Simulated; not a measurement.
# NCd4As3, a composed functional: a self-consistent calculation at fixed positions

Program: an electronic-structure code (development build), plane waves with its own PAW datasets. The cell is a known structure type with other elements put in, at an estimated volume, with no exact symmetry. It was generated, and needn't be a real material.

## Input

Lengths are in Å, energies in eV and positions fractional. Keys for the starting density, mixing and convergence are left out.

```yaml
crystal:
  lattice:
    - [4.00479802, 0.01783872, 0.0272217]
    - [-1.98694965, 3.58512843, -0.01239797]
    - [-1.92233862, 1.19295006, 11.15386018]
  atoms:
    - { symbol: "N", position: [0.521127, 0.48331, 0.495989] }
    - { symbol: Cd, position: [0.139189, 0.948114, 0.254542] }
    - { symbol: Cd, position: [0.982254, 0.114448, 0.748719] }
    - { symbol: Cd, position: [0.272177, 0.696638, 0.91211] }
    - { symbol: Cd, position: [0.695898, 0.278793, 0.096297] }
    - { symbol: As, position: [0.225472, 0.802903, 0.692342] }
    - { symbol: As, position: [0.811827, 0.254696, 0.31222] }
    - { symbol: As, position: [0.042294, 0.045687, 0.998502] }
kpoints:
  mp_grid: { grid: [5, 5, 2], shift: [0.0, 0.0, 0.5] }
magnetization:
  spin_polarized: false
scf:
  occupations: { method: methfessel_paxton, width: 0.0184 }
  lower_state_search: "off"
hamiltonian:
  pseudopotentials: { kind: paw }
  xc: { exchange: r2scan, correlation: pbe }
basis:
  ecutwfc: 500
```

## Result

- Free energy: -48037.4724 eV per cell, -6004.6840 eV per atom (its zero depends on the PAW datasets)
- Energy extrapolated to zero smearing: -48037.4724 eV per cell
- Valence electrons: 130
- k-points at the start of the run: 25
- Spin: not polarised

Electrons near each atom are the smooth valence density's integral over a sphere (radii in Å: N 1.02, Cd 1.40, As 1.40). The spheres may overlap, only waves up to 11 Å⁻¹ are summed, and the values aren't ionic charges.

| Atom | Electrons |
|---|---|
| N 1 | 4.11 |
| Cd 2 | 19.09 |
| Cd 3 | 19.20 |
| Cd 4 | 19.14 |
| Cd 5 | 19.12 |
| As 6 | 14.47 |
| As 7 | 14.34 |
| As 8 | 14.66 |

Long-wave Fourier components of the smooth valence density, as its integral over the cell times exp(-iG·r), in electrons:

| h k l | d, Å | Re | Im |
|---|---|---|---|
| 0 0 1 | 11.166 | 30.4 | -0.68 |
| 0 0 2 | 5.583 | -22.5 | 0.98 |
| 0 0 3 | 3.722 | 24.8 | -0.49 |
| 0 1 0 | 3.573 | 28.1 | -9.79 |
| 0 1 1 | 3.514 | -14.8 | -2.46 |
| 1 0 0 | 3.497 | 30.1 | -13.5 |
| 1 -1 -1 | 3.462 | 16.9 | -3.98 |
| 1 0 -1 | 3.428 | -16.1 | -8.86 |
| 1 -1 0 | 3.420 | -15.8 | -5.31 |
| 0 1 -1 | 3.302 | 26.6 | -2.31 |
| 1 0 1 | 3.252 | 27.2 | 0.65 |
| 1 -1 -2 | 3.205 | 20.6 | 3.65 |
| 0 1 2 | 3.168 | -33.3 | -1.14 |
| 1 -1 1 | 3.107 | -28.8 | 6.41 |

This state isn't known to be the ground state.
